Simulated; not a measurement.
# K2F10, r2SCAN: a self-consistent calculation at fixed positions

Program: an electronic-structure code (development build), plane waves with its own PAW datasets. The cell is strained, with displaced atoms. It was generated, and needn't be a real material.

## Input

Lengths are in Å, energies in eV and positions fractional. Keys for the starting density, mixing and convergence are left out.

```yaml
crystal:
  lattice:
    - [-0.013978, 6.351137, 0.045468]
    - [6.49489, -0.013978, -0.014181]
    - [3.255046, 3.121799, -6.59974]
  atoms:
    - { symbol: K, position: [0.873766, 0.616191, 0.75609] }
    - { symbol: K, position: [0.12976, 0.392661, 0.222357] }
    - { symbol: F, position: [0.346373, 0.086655, 0.781464] }
    - { symbol: F, position: [0.597307, 0.861812, 0.256878] }
    - { symbol: F, position: [0.535793, 0.23986, 0.034603] }
    - { symbol: F, position: [0.712656, 0.434567, 0.578187] }
    - { symbol: F, position: [0.941361, 0.736223, 0.038904] }
    - { symbol: F, position: [0.154432, 0.014709, 0.580656] }
    - { symbol: F, position: [0.48191, 0.744964, 0.918183] }
    - { symbol: F, position: [0.232449, 0.554075, 0.475044] }
    - { symbol: F, position: [0.076488, 0.278157, 0.948326] }
    - { symbol: F, position: [0.813623, 0.028659, 0.418782] }
kpoints:
  mp_grid: { grid: [3, 3, 3], shift: [0.0, 0.0, 0.0] }
magnetization:
  spin_polarized: false
scf:
  occupations: { method: tetrahedron }
  lower_state_search: "off"
hamiltonian:
  pseudopotentials: { kind: paw }
  xc: r2scan
basis:
  ecutwfc: 500
```

## Result

- Free energy: -11153.9771 eV per cell, -929.4981 eV per atom (its zero depends on the PAW datasets)
- Valence electrons: 88
- k-points at the start of the run: 14
- Spin: not polarised

Electrons near each atom are the smooth valence density's integral over a sphere (radii in Å: K 1.40, F 0.96). The spheres may overlap, only waves up to 11 Å⁻¹ are summed, and the values aren't ionic charges.

| Atom | Electrons |
|---|---|
| K 1 | 7.83 |
| K 2 | 7.82 |
| F 3 | 6.23 |
| F 4 | 6.25 |
| F 5 | 6.37 |
| F 6 | 6.37 |
| F 7 | 6.38 |
| F 8 | 6.37 |
| F 9 | 6.39 |
| F 10 | 6.37 |
| F 11 | 6.38 |
| F 12 | 6.37 |

Long-wave Fourier components of the smooth valence density, as its integral over the cell times exp(-iG·r), in electrons:

| h k l | d, Å | Re | Im |
|---|---|---|---|
| 0 0 1 | 6.615 | 3.61 | 4.44 |
| 0 1 1 | 5.840 | -2.42 | -1.09 |
| 0 1 0 | 5.820 | -2.09 | -0.20 |
| 1 0 0 | 5.757 | 5.58 | -1.15 |
| 1 0 1 | 5.694 | -2.42 | -1.30 |
| 1 -1 0 | 4.551 | 1.08 | 0.98 |
| 1 1 1 | 4.531 | 0.92 | 1.05 |
| 1 -1 -1 | 3.772 | -24.5 | -4.10 |
| 1 1 0 | 3.751 | -16.2 | -1.90 |
| 1 -1 1 | 3.726 | 24.6 | -0.54 |
| 1 1 2 | 3.726 | 24.3 | 5.35 |
| 0 1 2 | 3.656 | -6.74 | 1.37 |
| 1 0 -1 | 3.647 | -7.04 | -1.35 |
| 0 1 -1 | 3.641 | -1.32 | 0.68 |

This state isn't known to be the ground state.
